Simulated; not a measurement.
# O6Na4K2B2, LDA: a self-consistent calculation at fixed positions

Program: an electronic-structure code (development build), plane waves with its own PAW datasets. The cell is a known structure type with other elements put in, at an estimated volume, with no exact symmetry. It was generated, and needn't be a real material.

## Input

Lengths are in Å, energies in eV and positions fractional. Keys for the starting density, mixing and convergence are left out.

```yaml
crystal:
  lattice:
    - [6.10110444, -0.06662383, -0.02027509]
    - [-0.06180262, 5.67078309, 0.04458457]
    - [-0.01869448, 0.04431468, 5.71150097]
  atoms:
    - { symbol: O, position: [0.250698, 0.748847, 0.039182] }
    - { symbol: O, position: [0.74897, 0.249388, 0.96098] }
    - { symbol: Na, position: [0.475961, 0.749832, 0.366231] }
    - { symbol: Na, position: [0.023928, 0.755148, 0.371142] }
    - { symbol: Na, position: [0.975832, 0.254427, 0.629473] }
    - { symbol: Na, position: [0.519658, 0.251599, 0.63336] }
    - { symbol: O, position: [0.252194, 0.962219, 0.654832] }
    - { symbol: O, position: [0.251562, 0.539013, 0.655823] }
    - { symbol: O, position: [0.752527, 0.03147, 0.346625] }
    - { symbol: O, position: [0.746704, 0.466207, 0.347454] }
    - { symbol: K, position: [0.746023, 0.749487, 0.918608] }
    - { symbol: K, position: [0.25223, 0.257506, 0.076641] }
    - { symbol: B, position: [0.250887, 0.753367, 0.797313] }
    - { symbol: B, position: [0.751792, 0.249794, 0.205443] }
kpoints:
  mp_grid: { grid: [3, 3, 3], shift: [0.0, 0.5, 0.0] }
magnetization:
  spin_polarized: false
scf:
  occupations: { method: fermi_dirac }
  lower_state_search: "off"
hamiltonian:
  pseudopotentials: { kind: paw }
  xc: lda
basis:
  ecutwfc: 420
```

## Result

- Free energy: -12502.7257 eV per cell, -893.0518 eV per atom (its zero depends on the PAW datasets)
- Energy extrapolated to zero smearing: -12502.7257 eV per cell
- Valence electrons: 96
- k-points at the start of the run: 14
- Spin: not polarised

Electrons near each atom are the smooth valence density's integral over a sphere (radii in Å: O 0.95, Na 1.40, K 1.40, B 1.15). The spheres may overlap, only waves up to 11 Å⁻¹ are summed, and the values aren't ionic charges.

| Atom | Electrons |
|---|---|
| O 1 | 5.79 |
| O 2 | 5.77 |
| Na 3 | 8.48 |
| Na 4 | 8.47 |
| Na 5 | 8.46 |
| Na 6 | 8.47 |
| O 7 | 5.76 |
| O 8 | 5.73 |
| O 9 | 5.73 |
| O 10 | 5.72 |
| K 11 | 7.84 |
| K 12 | 7.84 |
| B 13 | 4.82 |
| B 14 | 4.57 |

Long-wave Fourier components of the smooth valence density, as its integral over the cell times exp(-iG·r), in electrons:

| h k l | d, Å | Re | Im |
|---|---|---|---|
| 1 0 0 | 6.100 | -0.54 | -0.21 |
| 0 0 1 | 5.711 | -9.50 | 0.29 |
| 0 1 0 | 5.669 | -0.37 | 0.42 |
| 1 -1 0 | 4.198 | -10.2 | 0.33 |
| 1 0 -1 | 4.182 | -9.73 | 0.02 |
| 1 0 1 | 4.156 | 8.77 | -0.27 |
| 1 1 0 | 4.108 | 10.7 | 0.16 |
| 0 1 1 | 4.055 | 11.2 | -0.49 |
| 0 1 -1 | 3.993 | -11.8 | 0.00 |
| 1 -1 -1 | 3.409 | 4.23 | 0.87 |
| 1 -1 1 | 3.357 | 4.89 | 0.00 |
| 1 1 1 | 3.346 | -4.84 | -0.15 |
| 1 1 -1 | 3.324 | -4.85 | 0.66 |
| 2 0 0 | 3.050 | -14.6 | 0.46 |

This state isn't known to be the ground state.
